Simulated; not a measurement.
# KH, r2SCAN: a self-consistent calculation at fixed positions

Program: an electronic-structure code (development build), plane waves with its own PAW datasets. The cell is strained, with displaced atoms. It was generated, and needn't be a real material.

## Input

Lengths are in Å, energies in eV and positions fractional. Keys for the starting density, mixing and convergence are left out.

```yaml
crystal:
  lattice:
    - [-0.002936, 2.874598, 2.848827]
    - [2.786652, 0.04489, 2.801001]
    - [2.84344, 2.88356, -0.011899]
  atoms:
    - { symbol: K, position: [0.989252, 0.005526, 0.030361] }
    - { symbol: H, position: [0.487091, 0.490885, 0.497301] }
kpoints:
  mp_grid: { grid: [6, 6, 5], shift: [0.5, 0.5, 0.5] }
magnetization:
  spin_polarized: false
scf:
  occupations: { method: fermi_dirac, width: 0.017 }
  lower_state_search: "off"
hamiltonian:
  pseudopotentials: { kind: paw }
  xc: r2scan
basis:
  ecutwfc: 500
```

## Result

- Free energy: -1558.9931 eV per cell, -779.4966 eV per atom (its zero depends on the PAW datasets)
- Energy extrapolated to zero smearing: -1558.9931 eV per cell
- Valence electrons: 10
- k-points at the start of the run: 90
- Spin: not polarised

Electrons near each atom are the smooth valence density's integral over a sphere (radii in Å: K 1.40, H 0.66). The spheres may overlap, only waves up to 11 Å⁻¹ are summed, and the values aren't ionic charges.

| Atom | Electrons |
|---|---|
| K 1 | 7.83 |
| H 2 | 0.61 |

Long-wave Fourier components of the smooth valence density, as its integral over the cell times exp(-iG·r), in electrons:

| h k l | d, Å | Re | Im |
|---|---|---|---|
| 0 0 1 | 3.303 | 4.45 | -1.05 |
| 1 0 0 | 3.289 | 4.52 | 0.29 |
| 1 1 1 | 3.284 | 4.47 | -0.99 |
| 0 1 0 | 3.215 | 4.46 | -0.24 |
| 1 0 1 | 2.856 | 5.63 | -0.51 |
| 1 1 0 | 2.830 | 5.60 | 0.27 |
| 0 1 1 | 2.816 | 5.46 | -1.01 |
| 1 1 2 | 2.025 | 3.28 | -0.95 |
| 2 1 1 | 2.023 | 3.44 | -0.16 |
| 1 0 -1 | 2.018 | 3.34 | 0.79 |
| 0 1 -1 | 1.998 | 3.34 | 0.47 |
| 1 -1 0 | 1.986 | 3.32 | 0.31 |
| 1 2 1 | 1.975 | 3.24 | -0.46 |
| 2 1 2 | 1.730 | 1.74 | -0.67 |

This state isn't known to be the ground state.
